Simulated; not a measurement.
# Li6Nd2Be4, PBE +U: a self-consistent calculation at fixed positions

Program: an electronic-structure code (development build), plane waves with its own PAW datasets. The cell is a known structure type with other elements put in, at an estimated volume. It was generated, and needn't be a real material.

## Input

Lengths are in Å, energies in eV and positions fractional. Keys for the starting density, mixing and convergence are left out.

```yaml
crystal:
  lattice:
    - [0.0, 6.92165599, 0.0]
    - [3.99622106, 0.0, 0.0]
    - [0.0, 0.0, 6.36534478]
  atoms:
    - { symbol: Li, position: [0.33335, 0.99995, 0.641], spin: 0.0 }
    - { symbol: Li, position: [0.83335, 0.49995, 0.641], spin: 0.0 }
    - { symbol: Li, position: [0.16665, 0.50005, 0.359], spin: 0.0 }
    - { symbol: Li, position: [0.66665, 5.0e-05, 0.359], spin: 0.0 }
    - { symbol: Li, position: [0.0, 0.0, 0.5], spin: 0.0 }
    - { symbol: Li, position: [0.5, 0.5, 0.5], spin: 0.0 }
    - { symbol: Nd, position: [0.0, 0.0, 0.0], spin: 3.0 }
    - { symbol: Nd, position: [0.5, 0.5, 0.0], spin: -3.0 }
    - { symbol: Be, position: [0.33335, 0.99995, 0.25062], spin: 0.0 }
    - { symbol: Be, position: [0.83335, 0.49995, 0.25062], spin: 0.0 }
    - { symbol: Be, position: [0.16665, 0.50005, 0.74938], spin: 0.0 }
    - { symbol: Be, position: [0.66665, 5.0e-05, 0.74938], spin: 0.0 }
kpoints:
  mp_grid: { grid: [3, 5, 3], shift: [0.0, 0.5, 0.0] }
magnetization:
  spin_polarized: true
scf:
  occupations: { method: fermi_dirac, width: 0.0227 }
hamiltonian:
  pseudopotentials: { kind: paw }
  xc: pbe
  hubbard:
    projectors: all-electron-ortho-atomic
    sites: [{ species: Nd, l: f, u_eff: 5.83 }]
basis:
  ecutwfc: 420
```

## Result

- Free energy: -16254.7089 eV per cell, -1354.5591 eV per atom (its zero depends on the PAW datasets)
- Energy extrapolated to zero smearing: -16254.6994 eV per cell
- Valence electrons: 54
- k-points at the start of the run: 23
- Spin: collinear
- Total spin moment of the cell: about 0.0 μB

Electrons near each atom are the smooth valence density's integral over a sphere (radii in Å: Li 1.40, Nd 1.40, Be 1.31). The spheres may overlap, only waves up to 11 Å⁻¹ are summed, and the values aren't ionic charges. The spin moments are the program's own, from other spheres that don't overlap.

| Atom | Electrons | Spin moment, μB |
|---|---|---|
| Li 1 | 3.03 | 0.01 |
| Li 2 | 3.03 | -0.01 |
| Li 3 | 3.03 | -0.01 |
| Li 4 | 3.03 | 0.01 |
| Li 5 | 2.91 | 0.01 |
| Li 6 | 2.91 | -0.01 |
| Nd 7 | 11.57 | 3.07 |
| Nd 8 | 11.57 | -3.07 |
| Be 9 | 1.72 | -0.04 |
| Be 10 | 1.72 | 0.04 |
| Be 11 | 1.72 | 0.04 |
| Be 12 | 1.72 | -0.04 |

Long-wave Fourier components of the smooth valence density, as its integral over the cell times exp(-iG·r), in electrons:

| h k l | d, Å | Re | Im |
|---|---|---|---|
| 0 0 1 | 6.365 | 11.2 | 0.00 |
| 1 1 0 | 3.461 | 13.6 | 0.00 |
| 1 -1 0 | 3.461 | 13.6 | 0.00 |
| 2 0 0 | 3.461 | 13.6 | 0.00 |
| 0 0 2 | 3.183 | 13.6 | 0.00 |
| 1 1 1 | 3.041 | 14.9 | 0.00 |
| 1 1 -1 | 3.041 | 8.61 | 0.00 |
| 1 -1 1 | 3.041 | 14.9 | 0.00 |
| 1 -1 -1 | 3.041 | 8.61 | 0.00 |
| 2 0 1 | 3.041 | 8.61 | 0.00 |
| 2 0 -1 | 3.041 | 14.9 | 0.00 |
| 1 1 2 | 2.343 | 7.59 | 0.00 |
| 1 1 -2 | 2.343 | 18.6 | 0.00 |
| 1 -1 2 | 2.343 | 7.59 | 0.00 |

This state isn't known to be the ground state. An open f shell has many self-consistent states, and a run often ends in a higher one.
